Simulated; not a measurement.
# Ba2F2Ni2Sb2, PBEsol with spin-orbit coupling: a self-consistent calculation at fixed positions

Program: an electronic-structure code (development build), plane waves with its own PAW datasets. The cell is a known structure type with other elements put in, at an estimated volume. It was generated, and needn't be a real material.

## Input

Lengths are in Å, energies in eV and positions fractional. Keys for the starting density, mixing and convergence are left out.

```yaml
crystal:
  lattice:
    - [4.438483, 0.0, 0.0]
    - [0.0, 4.438483, 0.0]
    - [0.0, 0.0, 9.779203]
  atoms:
    - { symbol: Ba, position: [0.75, 0.75, 0.35079] }
    - { symbol: Ba, position: [0.25, 0.25, 0.64921] }
    - { symbol: F, position: [0.25, 0.75, 0.5] }
    - { symbol: F, position: [0.75, 0.25, 0.5] }
    - { symbol: Ni, position: [0.25, 0.75, 0.0], spin: 2, spin_axis: [0.0, 0.0, 1.0] }
    - { symbol: Ni, position: [0.75, 0.25, 0.0], spin: 2, spin_axis: [0.0, 0.0, 1.0] }
    - { symbol: Sb, position: [0.25, 0.25, 0.16604] }
    - { symbol: Sb, position: [0.75, 0.75, 0.83396] }
kpoints:
  mp_grid: { grid: [4, 4, 2], shift: [0.5, 0.5, 0.5] }
magnetization:
  noncollinear: true
  spin_orbit: true
scf:
  occupations: { method: methfessel_paxton, width: 0.0879 }
hamiltonian:
  pseudopotentials: { kind: paw_fr }
  xc: pbesol
basis:
  ecutwfc: 420
```

## Result

- Free energy: -37774.1199 eV per cell, -4721.7650 eV per atom (its zero depends on the PAW datasets)
- Energy extrapolated to zero smearing: -37774.1198 eV per cell
- Valence electrons: 100
- k-points at the start of the run: 3
- Spin: spinor wavefunctions
- Total spin moment of the cell: about (0.0, 0.0, 0.5) μB

Electrons near each atom are the smooth valence density's integral over a sphere (radii in Å: Ba 1.40, F 0.96, Ni 1.38, Sb 1.40). The spheres may overlap, only waves up to 11 Å⁻¹ are summed, and the values aren't ionic charges. The spin moments are the program's own, under a smooth weight round each atom that overlaps its neighbours', so an atom can show some of a neighbour's spin and they needn't add up to the total.

| Atom | Electrons | Spin moment (x, y, z), μB |
|---|---|---|
| Ba 1 | 7.36 | 0.00, 0.00, 0.00 |
| Ba 2 | 7.36 | 0.00, 0.00, 0.00 |
| F 3 | 6.68 | 0.00, 0.00, 0.00 |
| F 4 | 6.68 | 0.00, 0.00, 0.00 |
| Ni 5 | 17.26 | 0.00, 0.00, 0.20 |
| Ni 6 | 17.26 | 0.00, 0.00, 0.20 |
| Sb 7 | 13.10 | 0.00, 0.00, 0.01 |
| Sb 8 | 13.10 | 0.00, 0.00, 0.01 |

Long-wave Fourier components of the smooth valence density, as its integral over the cell times exp(-iG·r), in electrons:

| h k l | d, Å | Re | Im |
|---|---|---|---|
| 0 0 1 | 9.779 | 25.1 | 0.00 |
| 0 0 2 | 4.890 | 29.3 | 0.00 |
| 0 1 1 | 4.042 | -10.4 | 0.00 |
| 0 1 -1 | 4.042 | 10.4 | 0.00 |
| 1 0 1 | 4.042 | -10.4 | 0.00 |
| 1 0 -1 | 4.042 | 10.4 | 0.00 |
| 0 1 2 | 3.286 | -24.2 | 0.00 |
| 0 1 -2 | 3.286 | 24.2 | 0.00 |
| 1 0 2 | 3.286 | -24.2 | 0.00 |
| 1 0 -2 | 3.286 | 24.2 | 0.00 |
| 0 0 3 | 3.260 | 5.13 | 0.00 |
| 1 1 0 | 3.139 | 13.2 | 0.00 |
| 1 -1 0 | 3.139 | -13.2 | 0.00 |
| 1 1 1 | 2.988 | 11.3 | 0.00 |

This state isn't known to be the ground state.
